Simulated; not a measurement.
# La2Se4V2O2, PBE: a self-consistent calculation at fixed positions

Program: an electronic-structure code (development build), plane waves with its own PAW datasets. The cell is a slab in vacuum. It was generated, and needn't be a real material.

## Input

Lengths are in Å, energies in eV and positions fractional. Keys for the starting density, mixing and convergence are left out.

```yaml
crystal:
  lattice:
    - [8.129514, 0.0, 0.0]
    - [-0.140169, 8.500614, 0.0]
    - [0.0, 0.0, 12.771832]
  atoms:
    - { symbol: La, position: [0.22537, 0.813453, 0.154085] }
    - { symbol: La, position: [0.415488, 0.201227, 0.076078] }
    - { symbol: Se, position: [0.611996, 0.796497, 0.195831] }
    - { symbol: Se, position: [0.060508, 0.192405, 0.03688] }
    - { symbol: Se, position: [0.968998, 0.525018, 0.207902] }
    - { symbol: Se, position: [0.668406, 0.462982, 0.02246] }
    - { symbol: V, position: [0.835431, 0.989381, 0.119469] }
    - { symbol: V, position: [0.981821, 0.520218, 0.003379] }
    - { symbol: O, position: [0.973997, 0.932081, 0.211537] }
    - { symbol: O, position: [0.658673, 0.079631, 0.006374] }
kpoints:
  mp_grid: { grid: [3, 2, 1], shift: [0.0, 0.5, 0.0] }
magnetization:
  spin_polarized: false
scf:
  occupations: { method: fermi_dirac }
  lower_state_search: "off"
hamiltonian:
  pseudopotentials: { kind: paw }
  xc: pbe
basis:
  ecutwfc: 420
```

## Result

- Free energy: -41335.3175 eV per cell, -4133.5317 eV per atom (its zero depends on the PAW datasets)
- Energy extrapolated to zero smearing: -41335.0604 eV per cell
- Valence electrons: 124
- k-points at the start of the run: 3
- Spin: not polarised

Electrons near each atom are the smooth valence density's integral over a sphere (radii in Å: La 1.40, Se 1.40, V 1.40, O 0.95). The spheres may overlap, only waves up to 11 Å⁻¹ are summed, and the values aren't ionic charges.

| Atom | Electrons |
|---|---|
| La 1 | 8.10 |
| La 2 | 8.15 |
| Se 3 | 14.82 |
| Se 4 | 14.93 |
| Se 5 | 14.76 |
| Se 6 | 14.81 |
| V 7 | 12.46 |
| V 8 | 11.61 |
| O 9 | 5.66 |
| O 10 | 5.45 |

Long-wave Fourier components of the smooth valence density, as its integral over the cell times exp(-iG·r), in electrons:

| h k l | d, Å | Re | Im |
|---|---|---|---|
| 0 0 1 | 12.772 | 83.9 | -63.5 |
| 0 1 0 | 8.501 | -2.96 | 0.90 |
| 1 0 0 | 8.128 | 24.1 | 24.7 |
| 0 1 1 | 7.077 | 13.7 | -20.4 |
| 0 1 -1 | 7.077 | -21.7 | -8.70 |
| 1 0 1 | 6.857 | 25.8 | 3.45 |
| 1 0 -1 | 6.857 | 3.07 | 29.7 |
| 0 0 2 | 6.386 | 18.0 | -56.7 |
| 1 -1 0 | 5.924 | -2.98 | 1.18 |
| 1 1 0 | 5.827 | -17.0 | -11.0 |
| 1 -1 1 | 5.374 | 5.90 | -2.40 |
| 1 -1 -1 | 5.374 | -6.55 | -2.94 |
| 1 1 1 | 5.301 | -7.49 | 3.00 |
| 1 1 -1 | 5.301 | -4.01 | -22.3 |

This state isn't known to be the ground state.
